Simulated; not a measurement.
# Ti2Co4O8, PBE +U: a self-consistent calculation at fixed positions

Program: an electronic-structure code (development build), plane waves with its own PAW datasets. The cell is a known structure type with other elements put in, at an estimated volume. It was generated, and needn't be a real material.

## Input

Lengths are in Å, energies in eV and positions fractional. Keys for the starting density, mixing and convergence are left out.

```yaml
crystal:
  lattice:
    - [0.0, 4.08256195, 4.08256195]
    - [4.08256195, 0.0, 4.08256195]
    - [4.08256195, 4.08256195, 0.0]
  atoms:
    - { symbol: Ti, position: [0.125, 0.125, 0.125], spin: 1.0 }
    - { symbol: Ti, position: [0.875, 0.875, 0.875], spin: 1.0 }
    - { symbol: Co, position: [0.5, 0.5, 0.5], spin: 3.0 }
    - { symbol: Co, position: [0.0, 0.5, 0.5], spin: -3.0 }
    - { symbol: Co, position: [0.5, 0.5, 0.0], spin: -3.0 }
    - { symbol: Co, position: [0.5, 0.0, 0.5], spin: -3.0 }
    - { symbol: O, position: [0.2619, 0.2619, 0.2619] }
    - { symbol: O, position: [0.2857, 0.7381, 0.7381] }
    - { symbol: O, position: [0.2619, 0.2619, 0.7143] }
    - { symbol: O, position: [0.7381, 0.2857, 0.7381] }
    - { symbol: O, position: [0.7143, 0.2619, 0.2619] }
    - { symbol: O, position: [0.7381, 0.7381, 0.7381] }
    - { symbol: O, position: [0.2619, 0.7143, 0.2619] }
    - { symbol: O, position: [0.7381, 0.7381, 0.2857] }
kpoints:
  mp_grid: { grid: [4, 4, 4], shift: [0.0, 0.0, 0.0] }
magnetization:
  spin_polarized: true
scf:
  occupations: { method: tetrahedron }
hamiltonian:
  pseudopotentials: { kind: paw }
  xc: pbe
  hubbard:
    projectors: all-electron-ortho-atomic
    sites:
      - { species: Co, l: d, u_eff: 1.17 }
      - { species: Ti, l: d, u_eff: 2.3 }
basis:
  ecutwfc: 420
```

## Result

- Free energy: -30038.5499 eV per cell, -2145.6107 eV per atom (its zero depends on the PAW datasets)
- Valence electrons: 140
- k-points at the start of the run: 13
- Spin: collinear
- Total spin moment of the cell: about -4.0 μB

Electrons near each atom are the smooth valence density's integral over a sphere (radii in Å: Ti 1.40, Co 1.39, O 0.95). The spheres may overlap, only waves up to 11 Å⁻¹ are summed, and the values aren't ionic charges. The spin moments are the program's own, from other spheres that don't overlap.

| Atom | Electrons | Spin moment, μB |
|---|---|---|
| Ti 1 | 11.62 | -0.51 |
| Ti 2 | 11.62 | -0.51 |
| Co 3 | 17.65 | -0.65 |
| Co 4 | 17.65 | -0.65 |
| Co 5 | 17.65 | -0.65 |
| Co 6 | 17.65 | -0.65 |
| O 7 | 5.76 | 0.06 |
| O 8 | 5.76 | 0.06 |
| O 9 | 5.76 | 0.06 |
| O 10 | 5.76 | 0.06 |
| O 11 | 5.76 | 0.06 |
| O 12 | 5.76 | 0.06 |
| O 13 | 5.76 | 0.06 |
| O 14 | 5.76 | 0.06 |

Long-wave Fourier components of the smooth valence density, as its integral over the cell times exp(-iG·r), in electrons:

| h k l | d, Å | Re | Im |
|---|---|---|---|
| 0 0 1 | 4.714 | -21.1 | 0.00 |
| 0 1 0 | 4.714 | -21.1 | 0.00 |
| 1 0 0 | 4.714 | -21.1 | 0.00 |
| 1 1 1 | 4.714 | 21.1 | 0.00 |
| 0 1 -1 | 2.887 | 14.7 | 0.00 |
| 1 0 -1 | 2.887 | 14.7 | 0.00 |
| 1 1 2 | 2.887 | -14.7 | 0.00 |
| 1 2 1 | 2.887 | -14.7 | 0.00 |
| 1 -1 0 | 2.887 | 14.7 | 0.00 |
| 2 1 1 | 2.887 | -14.7 | 0.00 |
| 0 1 2 | 2.462 | -30.0 | 0.00 |
| 0 2 1 | 2.462 | -30.0 | 0.00 |
| 1 0 2 | 2.462 | -30.0 | 0.00 |
| 1 1 -1 | 2.462 | 30.0 | 0.00 |

This state isn't known to be the ground state.
